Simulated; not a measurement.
# H2, a composed functional: a self-consistent calculation at fixed positions

Program: an electronic-structure code (development build), plane waves with its own PAW datasets. The system is an isolated atom, molecule or cluster in a periodic box.

## Input

Lengths are in Å, energies in eV and positions fractional. Keys for the starting density, mixing and convergence are left out.

```yaml
crystal:
  lattice:
    - [10.815157, 0.0, 0.0]
    - [0.0, 11.927517, 0.0]
    - [0.0, 0.0, 10.26319]
  atoms:
    - { symbol: H, position: [0.966035, 0.740873, 0.334189] }
    - { symbol: H, position: [0.956327, 0.783399, 0.366285] }
kpoints:
  mp_grid: { grid: [1, 1, 1], shift: [0.0, 0.0, 0.0] }
magnetization:
  spin_polarized: false
scf:
  occupations: { method: cold, width: 0.059 }
  lower_state_search: "off"
hamiltonian:
  pseudopotentials: { kind: paw }
  xc: { exchange: { b88: 0.15, slater: 0.85 }, correlation: lyp }
basis:
  ecutwfc: 420
```

## Result

- Free energy: -29.2537 eV per cell, -14.6269 eV per atom (its zero depends on the PAW datasets)
- Energy extrapolated to zero smearing: -29.2537 eV per cell
- Valence electrons: 2
- k-points at the start of the run: 1
- Spin: not polarised

Electrons near each atom are the smooth valence density's integral over a sphere (radii in Å: H 0.66). The spheres may overlap, only waves up to 11 Å⁻¹ are summed, and the values aren't ionic charges.

| Atom | Electrons |
|---|---|
| H 1 | 0.91 |
| H 2 | 0.91 |

Long-wave Fourier components of the smooth valence density, as its integral over the cell times exp(-iG·r), in electrons:

| h k l | d, Å | Re | Im |
|---|---|---|---|
| 0 1 0 | 11.928 | 0.15 | 1.93 |
| 1 0 0 | 10.815 | 1.87 | 0.47 |
| 0 0 1 | 10.263 | -1.13 | -1.55 |
| 1 1 0 | 8.012 | -0.31 | 1.85 |
| 1 -1 0 | 8.012 | 0.59 | -1.77 |
| 0 1 1 | 7.780 | 1.40 | -1.20 |
| 0 1 -1 | 7.780 | -1.59 | -0.98 |
| 1 0 1 | 7.445 | -0.70 | -1.72 |
| 1 0 -1 | 7.445 | -1.42 | 1.19 |
| 1 1 1 | 6.315 | 1.60 | -0.80 |
| 1 1 -1 | 6.315 | -1.26 | -1.29 |
| 1 -1 1 | 6.315 | -1.72 | 0.55 |
| 1 -1 -1 | 6.315 | 1.03 | 1.44 |
| 0 2 0 | 5.964 | -1.73 | 0.27 |

This state isn't known to be the ground state.
